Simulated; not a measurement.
# Ba4OSb2, PBE: a self-consistent calculation at fixed positions

Program: an electronic-structure code (development build), plane waves with its own PAW datasets. The cell matches entry 8104197 of the Crystallography Open Database, at 0.975 times its volume per atom.

## Input

Lengths are in Å, energies in eV and positions fractional. Keys for the starting density, mixing and convergence are left out.

```yaml
crystal:
  lattice:
    - [0.0, 5.073575, 0.0]
    - [5.073575, 0.0, 0.0]
    - [2.536787, 2.536787, -8.89859]
  atoms:
    - { symbol: Ba, position: [0.32751, 0.32751, 0.34498] }
    - { symbol: Ba, position: [0.67249, 0.67249, 0.65502] }
    - { symbol: O, position: [0.5, 0.5, 0.0] }
    - { symbol: Sb, position: [0.1368, 0.1368, 0.7264] }
    - { symbol: Sb, position: [0.8632, 0.8632, 0.2736] }
    - { symbol: Ba, position: [0.5, 0.0, 0.0] }
    - { symbol: Ba, position: [0.0, 0.5, 0.0] }
kpoints:
  mp_grid: { grid: [4, 4, 2], shift: [0.5, 0.5, 0.5] }
magnetization:
  spin_polarized: false
scf:
  occupations: { method: fermi_dirac }
  lower_state_search: "off"
hamiltonian:
  pseudopotentials: { kind: paw }
  xc: pbe
basis:
  ecutwfc: 420
```

## Result

- Free energy: -37342.4683 eV per cell, -5334.6383 eV per atom (its zero depends on the PAW datasets)
- Energy extrapolated to zero smearing: -37342.4678 eV per cell
- Valence electrons: 76
- k-points at the start of the run: 10
- Spin: not polarised

Electrons near each atom are the smooth valence density's integral over a sphere (radii in Å: Ba 1.40, O 0.95, Sb 1.40). The spheres may overlap, only waves up to 11 Å⁻¹ are summed, and the values aren't ionic charges.

| Atom | Electrons |
|---|---|
| Ba 1 | 7.36 |
| Ba 2 | 7.36 |
| O 3 | 5.65 |
| Sb 4 | 13.23 |
| Sb 5 | 13.23 |
| Ba 6 | 7.48 |
| Ba 7 | 7.48 |

Long-wave Fourier components of the smooth valence density, as its integral over the cell times exp(-iG·r), in electrons:

| h k l | d, Å | Re | Im |
|---|---|---|---|
| 0 0 1 | 8.899 | 9.34 | 0.00 |
| 0 1 0 | 4.879 | 4.48 | 0.00 |
| 0 1 1 | 4.879 | 4.48 | 0.00 |
| 1 0 0 | 4.879 | 4.48 | 0.00 |
| 1 0 1 | 4.879 | 4.48 | 0.00 |
| 0 0 2 | 4.449 | -9.48 | 0.00 |
| 0 1 -1 | 3.856 | -13.6 | 0.00 |
| 1 0 -1 | 3.856 | -13.6 | 0.00 |
| 0 1 2 | 3.856 | -13.6 | 0.00 |
| 1 0 2 | 3.856 | -13.6 | 0.00 |
| 1 -1 0 | 3.588 | 25.5 | 0.00 |
| 1 1 1 | 3.588 | 25.5 | 0.00 |
| 1 1 0 | 3.327 | -10.7 | 0.00 |
| 1 -1 1 | 3.327 | -10.7 | 0.00 |

This state isn't known to be the ground state.
